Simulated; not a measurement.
# O3SnPK2, r2SCAN: a self-consistent calculation at fixed positions

Program: an electronic-structure code (development build), plane waves with its own PAW datasets. The cell is a crystal's, with a point defect. It was generated, and needn't be a real material.

## Input

Lengths are in Å, energies in eV and positions fractional. Keys for the starting density, mixing and convergence are left out.

```yaml
crystal:
  lattice:
    - [2.761269, 1.860616, 4.420327]
    - [-2.968965, 2.007426, 4.497566]
    - [0.023293, -3.445485, 4.305666]
  atoms:
    - { symbol: O, position: [0.952787, 0.99748, 0.543758] }
    - { symbol: O, position: [0.500165, 0.986464, 0.99744] }
    - { symbol: O, position: [0.033548, 0.518065, 0.958694] }
    - { symbol: Sn, position: [0.306704, 0.219639, 0.199215] }
    - { symbol: P, position: [0.734357, 0.788762, 0.739261] }
    - { symbol: K, position: [0.962012, 0.015452, 0.005688] }
    - { symbol: K, position: [0.514699, 0.511296, 0.486295] }
kpoints:
  mp_grid: { grid: [4, 4, 4], shift: [0.5, 0.5, 0.0] }
magnetization:
  spin_polarized: false
scf:
  occupations: { method: fermi_dirac }
  lower_state_search: "off"
hamiltonian:
  pseudopotentials: { kind: paw }
  xc: r2scan
basis:
  ecutwfc: 500
```

## Result

- Free energy: -11587.8221 eV per cell, -1655.4032 eV per atom (its zero depends on the PAW datasets)
- Energy extrapolated to zero smearing: -11587.7810 eV per cell
- Valence electrons: 55
- k-points at the start of the run: 32
- Spin: not polarised

Electrons near each atom are the smooth valence density's integral over a sphere (radii in Å: O 0.95, Sn 1.40, P 1.39, K 1.40). The spheres may overlap, only waves up to 11 Å⁻¹ are summed, and the values aren't ionic charges.

| Atom | Electrons |
|---|---|
| O 1 | 5.63 |
| O 2 | 5.94 |
| O 3 | 5.61 |
| Sn 4 | 12.91 |
| P 5 | 4.84 |
| K 6 | 7.90 |
| K 7 | 7.86 |

Long-wave Fourier components of the smooth valence density, as its integral over the cell times exp(-iG·r), in electrons:

| h k l | d, Å | Re | Im |
|---|---|---|---|
| 0 1 0 | 4.887 | 8.23 | -6.67 |
| 0 0 1 | 4.872 | 8.59 | -5.03 |
| 1 0 0 | 4.646 | 0.88 | -4.33 |
| 1 1 1 | 4.401 | -17.6 | 8.24 |
| 1 1 0 | 4.291 | -5.39 | 4.86 |
| 1 0 1 | 3.965 | -5.08 | 1.27 |
| 0 1 1 | 3.951 | -4.02 | -3.95 |
| 0 1 -1 | 3.102 | 16.0 | -1.99 |
| 1 0 -1 | 2.971 | 13.4 | -8.91 |
| 1 -1 0 | 2.862 | 12.8 | -0.05 |
| 1 2 1 | 2.847 | 13.8 | -0.29 |
| 2 1 1 | 2.754 | 13.6 | -0.49 |
| 1 1 2 | 2.740 | 12.8 | 1.49 |
| 1 1 -1 | 2.661 | -14.2 | -3.77 |

This state isn't known to be the ground state.
